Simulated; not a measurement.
# Si15, r2SCAN: a self-consistent calculation at fixed positions

Program: an electronic-structure code (development build), plane waves with its own PAW datasets. The cell is a known structure type with other elements put in, at an estimated volume. It was generated, and needn't be a real material.

## Input

Lengths are in Å, energies in eV and positions fractional. Keys for the starting density, mixing and convergence are left out.

```yaml
crystal:
  lattice:
    - [3.765716, 2.174139, 5.419293]
    - [-3.765716, 2.174139, 5.419293]
    - [0.0, -4.348278, 5.419293]
  atoms:
    - { symbol: Si, position: [0.5, 0.5, 0.5] }
    - { symbol: Si, position: [0.8039, 0.3161, 0.8039] }
    - { symbol: Si, position: [0.8039, 0.8039, 0.3161] }
    - { symbol: Si, position: [0.3161, 0.8039, 0.8039] }
    - { symbol: Si, position: [0.1961, 0.6839, 0.1961] }
    - { symbol: Si, position: [0.6839, 0.1961, 0.1961] }
    - { symbol: Si, position: [0.1961, 0.1961, 0.6839] }
    - { symbol: Si, position: [0.006, 0.3295, 0.006] }
    - { symbol: Si, position: [0.006, 0.006, 0.3295] }
    - { symbol: Si, position: [0.3295, 0.006, 0.006] }
    - { symbol: Si, position: [0.994, 0.6705, 0.994] }
    - { symbol: Si, position: [0.6705, 0.994, 0.994] }
    - { symbol: Si, position: [0.994, 0.994, 0.6705] }
    - { symbol: Si, position: [0.6192, 0.6192, 0.6192] }
    - { symbol: Si, position: [0.3808, 0.3808, 0.3808] }
kpoints:
  mp_grid: { grid: [3, 3, 3], shift: [0.0, 0.0, 0.0] }
magnetization:
  spin_polarized: false
scf:
  occupations: { method: cold, width: 0.0476 }
  lower_state_search: "off"
hamiltonian:
  pseudopotentials: { kind: paw }
  xc: r2scan
basis:
  ecutwfc: 500
```

## Result

- Free energy: -9569.6079 eV per cell, -637.9739 eV per atom (its zero depends on the PAW datasets)
- Energy extrapolated to zero smearing: -9569.6048 eV per cell
- Valence electrons: 60
- k-points at the start of the run: 6
- Spin: not polarised

Electrons near each atom are the smooth valence density's integral over a sphere (radii in Å: Si 1.40). The spheres may overlap, only waves up to 11 Å⁻¹ are summed, and the values aren't ionic charges.

| Atom | Electrons |
|---|---|
| Si 1 | 3.95 |
| Si 2 | 3.91 |
| Si 3 | 3.91 |
| Si 4 | 3.91 |
| Si 5 | 3.91 |
| Si 6 | 3.91 |
| Si 7 | 3.91 |
| Si 8 | 3.73 |
| Si 9 | 3.73 |
| Si 10 | 3.73 |
| Si 11 | 3.73 |
| Si 12 | 3.73 |
| Si 13 | 3.73 |
| Si 14 | 4.37 |
| Si 15 | 4.37 |

Long-wave Fourier components of the smooth valence density, as its integral over the cell times exp(-iG·r), in electrons:

| h k l | d, Å | Re | Im |
|---|---|---|---|
| 0 0 1 | 6.053 | 3.10 | 0.00 |
| 0 1 0 | 6.053 | 3.10 | 0.00 |
| 1 0 0 | 6.053 | 3.10 | 0.00 |
| 1 1 1 | 5.419 | 6.18 | 0.00 |
| 1 1 0 | 5.087 | 6.33 | 0.00 |
| 0 1 1 | 5.087 | 6.33 | 0.00 |
| 1 0 1 | 5.087 | 6.33 | 0.00 |
| 0 1 -1 | 3.766 | 2.27 | 0.00 |
| 1 0 -1 | 3.766 | 2.27 | 0.00 |
| 1 -1 0 | 3.766 | 2.27 | 0.00 |
| 1 2 1 | 3.450 | -6.95 | 0.00 |
| 2 1 1 | 3.450 | -6.95 | 0.00 |
| 1 1 2 | 3.450 | -6.95 | 0.00 |
| 1 1 -1 | 3.197 | -9.39 | 0.00 |

This state isn't known to be the ground state.
